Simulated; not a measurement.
# Hg2P2O8Li2, a composed functional: a self-consistent calculation at fixed positions

Program: an electronic-structure code (development build), plane waves with its own PAW datasets. The cell is disordered. It was generated, and needn't be a real material.

## Input

Lengths are in Å, energies in eV and positions fractional. Keys for the starting density, mixing and convergence are left out.

```yaml
crystal:
  lattice:
    - [5.943139, -0.193228, 1.843742]
    - [0.454315, 5.96875, 0.179376]
    - [0.082407, -0.177356, 4.937986]
  atoms:
    - { symbol: Hg, position: [0.04154, 0.816321, 0.736099] }
    - { symbol: Hg, position: [0.341315, 0.134456, 0.424906] }
    - { symbol: P, position: [0.793558, 0.142016, 0.132393] }
    - { symbol: P, position: [0.962708, 0.380925, 0.706897] }
    - { symbol: O, position: [0.727676, 0.56641, 0.105501] }
    - { symbol: O, position: [0.118778, 0.002787, 0.15486] }
    - { symbol: O, position: [0.8803, 0.795537, 0.239072] }
    - { symbol: O, position: [0.480657, 0.749435, 0.35998] }
    - { symbol: O, position: [0.65582, 0.86744, 0.59529] }
    - { symbol: O, position: [0.72673, 0.423008, 0.451137] }
    - { symbol: O, position: [0.343668, 0.517193, 0.617915] }
    - { symbol: O, position: [0.379397, 0.843372, 0.90106] }
    - { symbol: Li, position: [0.202958, 0.562292, 0.219001] }
    - { symbol: Li, position: [0.507188, 0.247602, 0.857411] }
kpoints:
  mp_grid: { grid: [3, 3, 4], shift: [0.0, 0.0, 0.0] }
magnetization:
  spin_polarized: false
scf:
  occupations: { method: tetrahedron }
  lower_state_search: "off"
hamiltonian:
  pseudopotentials: { kind: paw }
  xc: { exchange: b88, correlation: none }
basis:
  ecutwfc: 420
```

## Result

- Free energy: -33795.0368 eV per cell, -2413.9312 eV per atom (its zero depends on the PAW datasets)
- Valence electrons: 104
- k-points at the start of the run: 19
- Spin: not polarised

Electrons near each atom are the smooth valence density's integral over a sphere (radii in Å: Hg 1.40, P 1.39, O 0.95, Li 1.40). The spheres may overlap, only waves up to 11 Å⁻¹ are summed, and the values aren't ionic charges.

| Atom | Electrons |
|---|---|
| Hg 1 | 18.52 |
| Hg 2 | 18.58 |
| P 3 | 4.17 |
| P 4 | 4.22 |
| O 5 | 5.31 |
| O 6 | 5.42 |
| O 7 | 5.37 |
| O 8 | 5.29 |
| O 9 | 5.27 |
| O 10 | 5.37 |
| O 11 | 5.37 |
| O 12 | 5.33 |
| Li 13 | 2.54 |
| Li 14 | 2.61 |

Long-wave Fourier components of the smooth valence density, as its integral over the cell times exp(-iG·r), in electrons:

| h k l | d, Å | Re | Im |
|---|---|---|---|
| 0 1 0 | 5.980 | 14.4 | 15.7 |
| 1 0 0 | 5.904 | 1.03 | -10.4 |
| 0 0 1 | 4.692 | -17.7 | 0.34 |
| 1 0 1 | 4.408 | 16.7 | 19.0 |
| 1 1 0 | 4.321 | -1.45 | -0.82 |
| 1 -1 0 | 4.091 | 8.07 | -26.0 |
| 0 1 -1 | 3.731 | 10.3 | 8.34 |
| 0 1 1 | 3.654 | -12.6 | 6.73 |
| 1 1 1 | 3.584 | -1.84 | 8.83 |
| 1 -1 1 | 3.514 | -4.94 | -3.98 |
| 1 0 -1 | 3.215 | 6.47 | -2.04 |
| 0 2 0 | 2.990 | -6.74 | 5.30 |
| 2 0 0 | 2.952 | -0.42 | 8.35 |
| 2 0 1 | 2.950 | 11.9 | 8.10 |

This state isn't known to be the ground state.
